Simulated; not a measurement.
# Ba2Ti2O6, r2SCAN +U: a self-consistent calculation at fixed positions

Program: an electronic-structure code (development build), plane waves with its own PAW datasets. The cell matches entry 2100860 of the Crystallography Open Database, at 1.045 times its volume per atom.

## Input

Lengths are in Å, energies in eV and positions fractional. Keys for the starting density, mixing and convergence are left out.

```yaml
crystal:
  lattice:
    - [4.05878346, 4.05878346, 0.0]
    - [0.0, 4.05878346, 4.07725185]
    - [4.05878346, 0.0, 4.07725185]
  atoms:
    - { symbol: Ba, position: [0.0, 0.0, 0.0] }
    - { symbol: Ba, position: [0.5, 0.5, 0.5] }
    - { symbol: Ti, position: [0.25, 0.25, 0.25] }
    - { symbol: Ti, position: [0.75, 0.75, 0.75] }
    - { symbol: O, position: [0.0, 0.5, 0.5] }
    - { symbol: O, position: [0.5, 0.0, 0.0] }
    - { symbol: O, position: [0.0, 0.0, 0.5] }
    - { symbol: O, position: [0.5, 0.5, 0.0] }
    - { symbol: O, position: [0.0, 0.5, 0.0] }
    - { symbol: O, position: [0.5, 0.0, 0.5] }
kpoints:
  mp_grid: { grid: [4, 4, 4], shift: [0.0, 0.0, 0.0] }
magnetization:
  spin_polarized: false
scf:
  occupations: { method: gaussian, width: 0.128 }
hamiltonian:
  pseudopotentials: { kind: paw }
  xc: r2scan
  hubbard:
    projectors: all-electron-ortho-atomic
    sites: [{ species: Ti, l: d, u: 6.33, j: 0.86 }]
basis:
  ecutwfc: 500
```

## Result

- Free energy: -20358.3981 eV per cell, -2035.8398 eV per atom (its zero depends on the PAW datasets)
- Energy extrapolated to zero smearing: -20358.3981 eV per cell
- Valence electrons: 80
- k-points at the start of the run: 13
- Spin: not polarised

Electrons near each atom are the smooth valence density's integral over a sphere (radii in Å: Ba 1.40, Ti 1.40, O 0.95). The spheres may overlap, only waves up to 11 Å⁻¹ are summed, and the values aren't ionic charges.

| Atom | Electrons |
|---|---|
| Ba 1 | 7.41 |
| Ba 2 | 7.41 |
| Ti 3 | 11.25 |
| Ti 4 | 11.25 |
| O 5 | 5.74 |
| O 6 | 5.74 |
| O 7 | 5.75 |
| O 8 | 5.75 |
| O 9 | 5.75 |
| O 10 | 5.75 |

Eigenvalues of the Hubbard occupation matrices (for one spin):

- Ti 3 3d: 0.15 0.15 0.15 0.28 0.28
- Ti 4 3d: 0.15 0.15 0.15 0.28 0.28

Long-wave Fourier components of the smooth valence density, as its integral over the cell times exp(-iG·r), in electrons:

| h k l | d, Å | Re | Im |
|---|---|---|---|
| 0 1 1 | 4.077 | -16.9 | 0.00 |
| 1 0 1 | 4.059 | -16.9 | 0.00 |
| 1 1 0 | 4.059 | -16.9 | 0.00 |
| 1 0 -1 | 2.877 | 11.0 | 0.00 |
| 1 1 2 | 2.877 | 11.0 | 0.00 |
| 1 2 1 | 2.877 | 11.0 | 0.00 |
| 1 -1 0 | 2.877 | 11.0 | 0.00 |
| 0 1 -1 | 2.870 | 10.9 | 0.00 |
| 2 1 1 | 2.870 | 10.9 | 0.00 |
| 0 0 2 | 2.347 | 14.8 | 0.00 |
| 0 2 0 | 2.347 | 14.8 | 0.00 |
| 2 0 0 | 2.347 | 14.8 | 0.00 |
| 2 2 2 | 2.347 | 14.8 | 0.00 |
| 0 2 2 | 2.039 | 30.6 | 0.00 |

This state isn't known to be the ground state.
